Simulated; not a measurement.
# O9Sm6, PBE: a self-consistent calculation at fixed positions

Program: an electronic-structure code (development build), plane waves with its own PAW datasets. The cell matches entry 1530724 of the Crystallography Open Database, at 1.011 times its volume per atom.

## Input

Lengths are in Å, energies in eV and positions fractional. Keys for the starting density, mixing and convergence are left out.

```yaml
crystal:
  lattice:
    - [0.0, 3.640943, 0.0]
    - [7.125449, -1.820471, 0.0]
    - [1.541486, 0.0, -8.754734]
  atoms:
    - { symbol: O, position: [0.1289, 0.2578, 0.7136] }
    - { symbol: O, position: [0.8711, 0.7422, 0.2864] }
    - { symbol: O, position: [0.5, 0.0, 0.0] }
    - { symbol: Sm, position: [0.96627, 0.93254, 0.81206] }
    - { symbol: Sm, position: [0.03373, 0.06746, 0.18794] }
    - { symbol: O, position: [0.825, 0.65, 0.9735] }
    - { symbol: O, position: [0.175, 0.35, 0.0265] }
    - { symbol: Sm, position: [0.63463, 0.26926, 0.50997] }
    - { symbol: Sm, position: [0.36537, 0.73074, 0.49003] }
    - { symbol: O, position: [0.7984, 0.5968, 0.6262] }
    - { symbol: O, position: [0.2016, 0.4032, 0.3738] }
    - { symbol: Sm, position: [0.68996, 0.37992, 0.86218] }
    - { symbol: Sm, position: [0.31004, 0.62008, 0.13782] }
    - { symbol: O, position: [0.4741, 0.9482, 0.6562] }
    - { symbol: O, position: [0.5259, 0.0518, 0.3438] }
kpoints:
  mp_grid: { grid: [5, 3, 2], shift: [0.0, 0.5, 0.5] }
magnetization:
  spin_polarized: false
scf:
  occupations: { method: fermi_dirac }
  lower_state_search: "off"
hamiltonian:
  pseudopotentials: { kind: paw }
  xc: pbe
basis:
  ecutwfc: 420
```

## Result

- Free energy: -54573.8205 eV per cell, -3638.2547 eV per atom (its zero depends on the PAW datasets)
- Energy extrapolated to zero smearing: -54571.7225 eV per cell
- Valence electrons: 150
- k-points at the start of the run: 15
- Spin: not polarised

Electrons near each atom are the smooth valence density's integral over a sphere (radii in Å: O 0.95, Sm 1.40). The spheres may overlap, only waves up to 11 Å⁻¹ are summed, and the values aren't ionic charges.

| Atom | Electrons |
|---|---|
| O 1 | 5.63 |
| O 2 | 5.63 |
| O 3 | 5.57 |
| Sm 4 | 13.80 |
| Sm 5 | 13.80 |
| O 6 | 5.70 |
| O 7 | 5.70 |
| Sm 8 | 13.75 |
| Sm 9 | 13.75 |
| O 10 | 5.64 |
| O 11 | 5.64 |
| Sm 12 | 13.76 |
| Sm 13 | 13.76 |
| O 14 | 5.69 |
| O 15 | 5.69 |

Long-wave Fourier components of the smooth valence density, as its integral over the cell times exp(-iG·r), in electrons:

| h k l | d, Å | Re | Im |
|---|---|---|---|
| 0 0 1 | 8.755 | 0.89 | 0.00 |
| 0 1 0 | 7.018 | 1.61 | 0.00 |
| 0 1 1 | 6.008 | 7.01 | 0.00 |
| 0 1 -1 | 5.064 | -7.22 | 0.00 |
| 0 0 2 | 4.377 | 4.37 | 0.00 |
| 0 1 2 | 4.042 | -10.7 | 0.00 |
| 1 0 0 | 3.524 | -1.52 | 0.00 |
| 1 -1 0 | 3.524 | -1.52 | 0.00 |
| 0 2 0 | 3.509 | -1.58 | 0.00 |
| 0 2 1 | 3.471 | -4.53 | 0.00 |
| 0 1 -2 | 3.455 | -23.2 | 0.00 |
| 1 0 1 | 3.320 | -1.57 | 0.00 |
| 1 -1 -1 | 3.320 | -1.57 | 0.00 |
| 1 0 -1 | 3.221 | 33.5 | 0.00 |

This state isn't known to be the ground state.
